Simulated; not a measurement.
# Sc2O2S2, a composed functional +U: a self-consistent calculation at fixed positions

Program: an electronic-structure code (development build), plane waves with its own PAW datasets. The cell is a known structure type with other elements put in, then strained and with its atoms displaced. It was generated, and needn't be a real material.

## Input

Lengths are in Å, energies in eV and positions fractional. Keys for the starting density, mixing and convergence are left out.

```yaml
crystal:
  lattice:
    - [3.600289, 0.087886, 0.10075]
    - [0.087886, 3.766734, 0.061056]
    - [0.175493, 0.106352, 6.683164]
  atoms:
    - { symbol: Sc, position: [0.96726, 0.520128, 0.17938] }
    - { symbol: Sc, position: [0.568187, 0.980705, 0.794304] }
    - { symbol: O, position: [0.017784, 0.9497, 0.025881] }
    - { symbol: O, position: [0.531905, 0.46927, 0.00404] }
    - { symbol: S, position: [0.980277, 0.49183, 0.646482] }
    - { symbol: S, position: [0.609505, 0.984072, 0.381277] }
kpoints:
  mp_grid: { grid: [5, 5, 3], shift: [0.0, 0.5, 0.5] }
magnetization:
  spin_polarized: false
scf:
  occupations: { method: gaussian, width: 0.021 }
  lower_state_search: "off"
hamiltonian:
  pseudopotentials: { kind: paw }
  xc: { exchange: { rpbe: 0.43, slater: 0.57 }, correlation: pbe }
  hubbard:
    projectors: all-electron-ortho-atomic
    sites: [{ species: Sc, l: d, u_eff: 3.73 }]
basis:
  ecutwfc: 420
```

## Result

- Free energy: -7062.8683 eV per cell, -1177.1447 eV per atom (its zero depends on the PAW datasets)
- Energy extrapolated to zero smearing: -7062.8673 eV per cell
- Valence electrons: 46
- k-points at the start of the run: 38
- Spin: not polarised

Electrons near each atom are the smooth valence density's integral over a sphere (radii in Å: Sc 1.40, O 0.95, S 1.32). The spheres may overlap, only waves up to 11 Å⁻¹ are summed, and the values aren't ionic charges.

| Atom | Electrons |
|---|---|
| Sc 1 | 9.94 |
| Sc 2 | 9.40 |
| O 3 | 5.65 |
| O 4 | 5.62 |
| S 5 | 5.22 |
| S 6 | 5.20 |

Eigenvalues of the Hubbard occupation matrices (for one spin):

- Sc 1 3d: 0.09 0.11 0.13 0.18 0.22
- Sc 2 3d: 0.11 0.11 0.12 0.16 0.19

Long-wave Fourier components of the smooth valence density, as its integral over the cell times exp(-iG·r), in electrons:

| h k l | d, Å | Re | Im |
|---|---|---|---|
| 0 0 1 | 6.673 | 11.2 | 0.05 |
| 0 1 0 | 3.762 | -0.19 | 2.64 |
| 1 0 0 | 3.594 | 1.33 | 7.51 |
| 0 0 2 | 3.337 | -1.18 | -3.43 |
| 0 1 1 | 3.320 | -1.11 | 8.34 |
| 1 0 1 | 3.236 | 0.59 | -8.19 |
| 0 1 -1 | 3.236 | -2.16 | -6.22 |
| 1 0 -1 | 3.096 | 1.57 | 8.47 |
| 1 1 0 | 2.661 | -6.39 | 2.82 |
| 1 -1 0 | 2.540 | -5.36 | -1.02 |
| 0 1 2 | 2.535 | -0.51 | 8.88 |
| 1 1 1 | 2.525 | 5.25 | -0.68 |
| 1 0 2 | 2.513 | -1.36 | -13.0 |
| 0 1 -2 | 2.460 | -1.04 | -9.60 |

This state isn't known to be the ground state.
